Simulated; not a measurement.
# KCrBi6Cs2, r2SCAN: a self-consistent calculation at fixed positions

Program: an electronic-structure code (development build), plane waves with its own PAW datasets. The cell is a known structure type with other elements put in, then strained and with its atoms displaced. It was generated, and needn't be a real material.

## Input

Lengths are in Å, energies in eV and positions fractional. Keys for the starting density, mixing and convergence are left out.

```yaml
crystal:
  lattice:
    - [-0.190747, 5.538061, 5.453865]
    - [5.246304, 0.070508, 5.19261]
    - [5.307801, 5.338304, 0.009011]
  atoms:
    - { symbol: K, position: [0.485343, 0.490635, 0.509872] }
    - { symbol: Cr, position: [0.986055, 0.995029, 0.993719] }
    - { symbol: Bi, position: [0.778378, 0.211751, 0.213727] }
    - { symbol: Bi, position: [0.197991, 0.799903, 0.218409] }
    - { symbol: Bi, position: [0.214085, 0.784549, 0.78441] }
    - { symbol: Bi, position: [0.778269, 0.219535, 0.776702] }
    - { symbol: Bi, position: [0.196638, 0.224983, 0.782384] }
    - { symbol: Bi, position: [0.789541, 0.780415, 0.221389] }
    - { symbol: Cs, position: [0.237679, 0.265391, 0.250034] }
    - { symbol: Cs, position: [0.758491, 0.758134, 0.739653] }
kpoints:
  mp_grid: { grid: [3, 3, 3], shift: [0.5, 0.5, 0.0] }
magnetization:
  spin_polarized: false
scf:
  occupations: { method: fermi_dirac, width: 0.0287 }
  lower_state_search: "off"
hamiltonian:
  pseudopotentials: { kind: paw }
  xc: r2scan
basis:
  ecutwfc: 500
```

## Result

- Free energy: -90756.3391 eV per cell, -9075.6339 eV per atom (its zero depends on the PAW datasets)
- Energy extrapolated to zero smearing: -90756.3297 eV per cell
- Valence electrons: 131
- k-points at the start of the run: 14
- Spin: not polarised

Electrons near each atom are the smooth valence density's integral over a sphere (radii in Å: K 1.40, Cr 1.40, Bi 1.40, Cs 1.40). The spheres may overlap, only waves up to 11 Å⁻¹ are summed, and the values aren't ionic charges.

| Atom | Electrons |
|---|---|
| K 1 | 8.04 |
| Cr 2 | 15.30 |
| Bi 3 | 13.06 |
| Bi 4 | 13.04 |
| Bi 5 | 13.10 |
| Bi 6 | 13.08 |
| Bi 7 | 13.06 |
| Bi 8 | 13.17 |
| Cs 9 | 6.72 |
| Cs 10 | 6.72 |

Long-wave Fourier components of the smooth valence density, as its integral over the cell times exp(-iG·r), in electrons:

| h k l | d, Å | Re | Im |
|---|---|---|---|
| 1 0 0 | 6.445 | 24.8 | 1.31 |
| 1 1 1 | 6.147 | 22.4 | 1.78 |
| 0 0 1 | 6.135 | 19.5 | 1.03 |
| 0 1 0 | 6.038 | 21.0 | -0.44 |
| 1 0 1 | 5.397 | 33.4 | 0.71 |
| 0 1 1 | 5.367 | 33.5 | -0.82 |
| 1 1 0 | 5.309 | 33.6 | 3.85 |
| 2 1 1 | 3.882 | 10.7 | 2.06 |
| 1 0 -1 | 3.865 | 9.98 | 1.16 |
| 1 -1 0 | 3.849 | 10.2 | 0.19 |
| 1 1 2 | 3.764 | 9.07 | 0.74 |
| 0 1 -1 | 3.694 | 8.85 | 1.27 |
| 1 2 1 | 3.690 | 9.47 | 0.55 |
| 2 0 1 | 3.329 | 2.73 | 0.38 |

This state isn't known to be the ground state.
